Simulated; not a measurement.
# O6H6Y2, r2SCAN: a self-consistent calculation at fixed positions

Program: an electronic-structure code (development build), plane waves with its own PAW datasets. The cell is a slab in vacuum. It was generated, and needn't be a real material.

## Input

Lengths are in Å, energies in eV and positions fractional. Keys for the starting density, mixing and convergence are left out.

```yaml
crystal:
  lattice:
    - [6.281624, 0.0, 0.0]
    - [-3.247328, -5.385474, 0.0]
    - [0.0, 0.0, 15.080852]
  atoms:
    - { symbol: O, position: [0.320715, 0.405191, 0.05793] }
    - { symbol: O, position: [0.400021, 0.090519, 0.172841] }
    - { symbol: O, position: [0.078228, 0.681185, 0.062267] }
    - { symbol: O, position: [0.686412, 0.609679, 0.173521] }
    - { symbol: O, position: [0.599385, 0.911122, 0.065693] }
    - { symbol: O, position: [0.903529, 0.309035, 0.177715] }
    - { symbol: H, position: [0.149253, 0.261123, 0.057216] }
    - { symbol: H, position: [0.253764, 0.122529, 0.17338] }
    - { symbol: H, position: [0.104423, 0.856762, 0.058266] }
    - { symbol: H, position: [0.851139, 0.738095, 0.176181] }
    - { symbol: H, position: [0.746387, 0.888914, 0.057786] }
    - { symbol: H, position: [0.875948, 0.14545, 0.174376] }
    - { symbol: "Y", position: [0.662765, 0.334407, 0.062474] }
    - { symbol: "Y", position: [0.330637, 0.678083, 0.179073] }
kpoints:
  mp_grid: { grid: [4, 4, 1], shift: [0.0, 0.0, 0.0] }
magnetization:
  spin_polarized: false
scf:
  occupations: { method: fermi_dirac, width: 0.0387 }
  lower_state_search: "off"
hamiltonian:
  pseudopotentials: { kind: paw }
  xc: r2scan
basis:
  ecutwfc: 500
```

## Result

- Free energy: -11234.1868 eV per cell, -802.4419 eV per atom (its zero depends on the PAW datasets)
- Energy extrapolated to zero smearing: -11234.1868 eV per cell
- Valence electrons: 64
- k-points at the start of the run: 10
- Spin: not polarised

Electrons near each atom are the smooth valence density's integral over a sphere (radii in Å: O 0.95, H 0.66, Y 1.40). The spheres may overlap, only waves up to 11 Å⁻¹ are summed, and the values aren't ionic charges.

| Atom | Electrons |
|---|---|
| O 1 | 5.80 |
| O 2 | 5.79 |
| O 3 | 5.78 |
| O 4 | 5.88 |
| O 5 | 5.80 |
| O 6 | 5.85 |
| H 7 | 1.02 |
| H 8 | 0.90 |
| H 9 | 0.92 |
| H 10 | 1.18 |
| H 11 | 0.96 |
| H 12 | 1.11 |
| Y 13 | 8.75 |
| Y 14 | 8.67 |

Long-wave Fourier components of the smooth valence density, as its integral over the cell times exp(-iG·r), in electrons:

| h k l | d, Å | Re | Im |
|---|---|---|---|
| 0 0 1 | 15.081 | 43.1 | -39.9 |
| 0 0 2 | 7.540 | 3.42 | -44.5 |
| 1 -1 0 | 5.473 | -10.1 | -0.52 |
| 0 1 0 | 5.386 | -9.75 | 0.44 |
| 1 0 0 | 5.379 | -10.4 | 0.59 |
| 1 -1 1 | 5.144 | -5.90 | 5.56 |
| 1 -1 -1 | 5.144 | -6.80 | -7.98 |
| 0 1 1 | 5.072 | -5.68 | 5.25 |
| 0 1 -1 | 5.072 | -7.88 | -6.10 |
| 1 0 1 | 5.067 | -7.15 | 7.41 |
| 1 0 -1 | 5.067 | -7.07 | -5.53 |
| 0 0 3 | 5.027 | -15.9 | -20.1 |
| 1 -1 2 | 4.429 | -0.07 | 5.18 |
| 1 -1 -2 | 4.429 | 1.10 | -9.05 |

This state isn't known to be the ground state.
